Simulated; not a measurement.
# Pr2C4, PBE: a self-consistent calculation at fixed positions

Program: an electronic-structure code (development build), plane waves with its own PAW datasets. The cell is a known structure type with other elements put in, at an estimated volume. It was generated, and needn't be a real material.

## Input

Lengths are in Å, energies in eV and positions fractional. Keys for the starting density, mixing and convergence are left out.

```yaml
crystal:
  lattice:
    - [0.0, 3.86349461, 0.0]
    - [3.86349461, 0.0, 0.0]
    - [3.86349361, 3.86349361, -6.41895237]
  atoms:
    - { symbol: Pr, position: [0.0, 0.0, 0.0], spin: 2.0 }
    - { symbol: Pr, position: [0.0, 0.0, 0.5], spin: 2.0 }
    - { symbol: C, position: [0.395, 0.395, 0.105] }
    - { symbol: C, position: [0.395, 0.395, 0.605] }
    - { symbol: C, position: [0.605, 0.605, 0.395] }
    - { symbol: C, position: [0.605, 0.605, 0.895] }
kpoints:
  mp_grid: { grid: [5, 5, 3], shift: [0.5, 0.5, 0.0] }
magnetization:
  spin_polarized: true
scf:
  occupations: { method: fermi_dirac }
hamiltonian:
  pseudopotentials: { kind: paw }
  xc: pbe
basis:
  ecutwfc: 420
```

## Result

- Free energy: -14873.8202 eV per cell, -2478.9700 eV per atom (its zero depends on the PAW datasets)
- Energy extrapolated to zero smearing: -14873.6469 eV per cell
- Valence electrons: 42
- k-points at the start of the run: 38 (the crystal's symmetry wasn't imposed)
- Spin: collinear
- Total spin moment of the cell: about 4.4 μB

Electrons near each atom are the smooth valence density's integral over a sphere (radii in Å: Pr 1.40, C 1.06). The spheres may overlap, only waves up to 11 Å⁻¹ are summed, and the values aren't ionic charges. The spin moments are the program's own, from other spheres that don't overlap.

| Atom | Electrons | Spin moment, μB |
|---|---|---|
| Pr 1 | 10.41 | 1.91 |
| Pr 2 | 10.41 | 1.91 |
| C 3 | 4.08 | 0.00 |
| C 4 | 4.08 | 0.00 |
| C 5 | 4.08 | 0.00 |
| C 6 | 4.08 | 0.00 |

Long-wave Fourier components of the smooth valence density, as its integral over the cell times exp(-iG·r), in electrons:

| h k l | d, Å | Re | Im |
|---|---|---|---|
| 0 1 0 | 3.310 | 4.59 | 0.00 |
| 1 0 0 | 3.310 | 4.59 | 0.00 |
| 0 1 2 | 3.310 | 4.59 | 0.00 |
| 1 0 2 | 3.310 | 4.59 | 0.00 |
| 0 0 2 | 3.209 | 14.3 | 0.00 |
| 1 -1 0 | 2.732 | 18.4 | 0.00 |
| 1 1 2 | 2.732 | 18.4 | 0.00 |
| 1 1 0 | 2.080 | 6.71 | 0.00 |
| 1 -1 2 | 2.080 | 6.73 | 0.00 |
| 1 -1 -2 | 2.080 | 6.73 | 0.00 |
| 1 1 4 | 2.080 | 6.72 | 0.00 |
| 0 2 2 | 1.932 | 8.78 | 0.00 |
| 2 0 2 | 1.932 | 8.78 | 0.00 |
| 0 1 -2 | 1.872 | 5.40 | 0.00 |

This state isn't known to be the ground state. An open f shell has many self-consistent states, and a run often ends in a higher one.
